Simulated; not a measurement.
# Al2H8Na2, PBE: a self-consistent calculation at fixed positions

Program: an electronic-structure code (development build), plane waves with its own PAW datasets. The cell matches entry 1533933 of the Crystallography Open Database, at 0.987 times its volume per atom.

## Input

Lengths are in Å, energies in eV and positions fractional. Keys for the starting density, mixing and convergence are left out.

```yaml
crystal:
  lattice:
    - [0.0, 4.968471, 0.0]
    - [4.968471, 0.0, 0.0]
    - [2.484236, 2.484236, -5.51112]
  atoms:
    - { symbol: Al, position: [0.875, 0.625, 0.75] }
    - { symbol: Al, position: [0.125, 0.375, 0.25] }
    - { symbol: H, position: [0.6526, 0.3104, 0.9116] }
    - { symbol: H, position: [0.8104, 0.4358, 0.4116] }
    - { symbol: H, position: [0.9358, 0.778, 0.9116] }
    - { symbol: H, position: [0.278, 0.1526, 0.4116] }
    - { symbol: H, position: [0.3474, 0.6896, 0.0884] }
    - { symbol: H, position: [0.1896, 0.5642, 0.5884] }
    - { symbol: H, position: [0.0642, 0.222, 0.0884] }
    - { symbol: H, position: [0.722, 0.8474, 0.5884] }
    - { symbol: Na, position: [0.375, 0.125, 0.75] }
    - { symbol: Na, position: [0.625, 0.875, 0.25] }
kpoints:
  mp_grid: { grid: [4, 4, 3], shift: [0.5, 0.5, 0.0] }
magnetization:
  spin_polarized: false
scf:
  occupations: { method: fermi_dirac }
  lower_state_search: "off"
hamiltonian:
  pseudopotentials: { kind: paw }
  xc: pbe
basis:
  ecutwfc: 420
```

## Result

- Free energy: -4176.4409 eV per cell, -348.0367 eV per atom (its zero depends on the PAW datasets)
- Energy extrapolated to zero smearing: -4176.4409 eV per cell
- Valence electrons: 32
- k-points at the start of the run: 24
- Spin: not polarised

Electrons near each atom are the smooth valence density's integral over a sphere (radii in Å: Al 1.40, H 0.66, Na 1.40). The spheres may overlap, only waves up to 11 Å⁻¹ are summed, and the values aren't ionic charges.

| Atom | Electrons |
|---|---|
| Al 1 | 2.49 |
| Al 2 | 2.49 |
| H 3 | 0.70 |
| H 4 | 0.70 |
| H 5 | 0.70 |
| H 6 | 0.70 |
| H 7 | 0.70 |
| H 8 | 0.70 |
| H 9 | 0.70 |
| H 10 | 0.70 |
| Na 11 | 8.22 |
| Na 12 | 8.22 |

Long-wave Fourier components of the smooth valence density, as its integral over the cell times exp(-iG·r), in electrons:

| h k l | d, Å | Re | Im |
|---|---|---|---|
| 0 1 0 | 4.530 | 7.73 | 0.00 |
| 0 1 1 | 4.530 | 7.73 | 0.00 |
| 1 0 0 | 4.530 | -7.73 | 0.00 |
| 1 0 1 | 4.530 | 7.73 | 0.00 |
| 1 1 0 | 2.962 | -14.3 | 0.00 |
| 1 1 2 | 2.962 | 14.3 | 0.00 |
| 1 -1 1 | 2.962 | 14.3 | 0.00 |
| 1 -1 -1 | 2.962 | -14.3 | 0.00 |
| 0 1 2 | 2.954 | -7.48 | 0.00 |
| 1 0 2 | 2.954 | 7.48 | 0.00 |
| 0 1 -1 | 2.954 | -7.48 | 0.00 |
| 1 0 -1 | 2.954 | -7.48 | 0.00 |
| 0 0 2 | 2.756 | -11.1 | 0.00 |
| 0 2 1 | 2.484 | 9.44 | 0.00 |

This state isn't known to be the ground state.
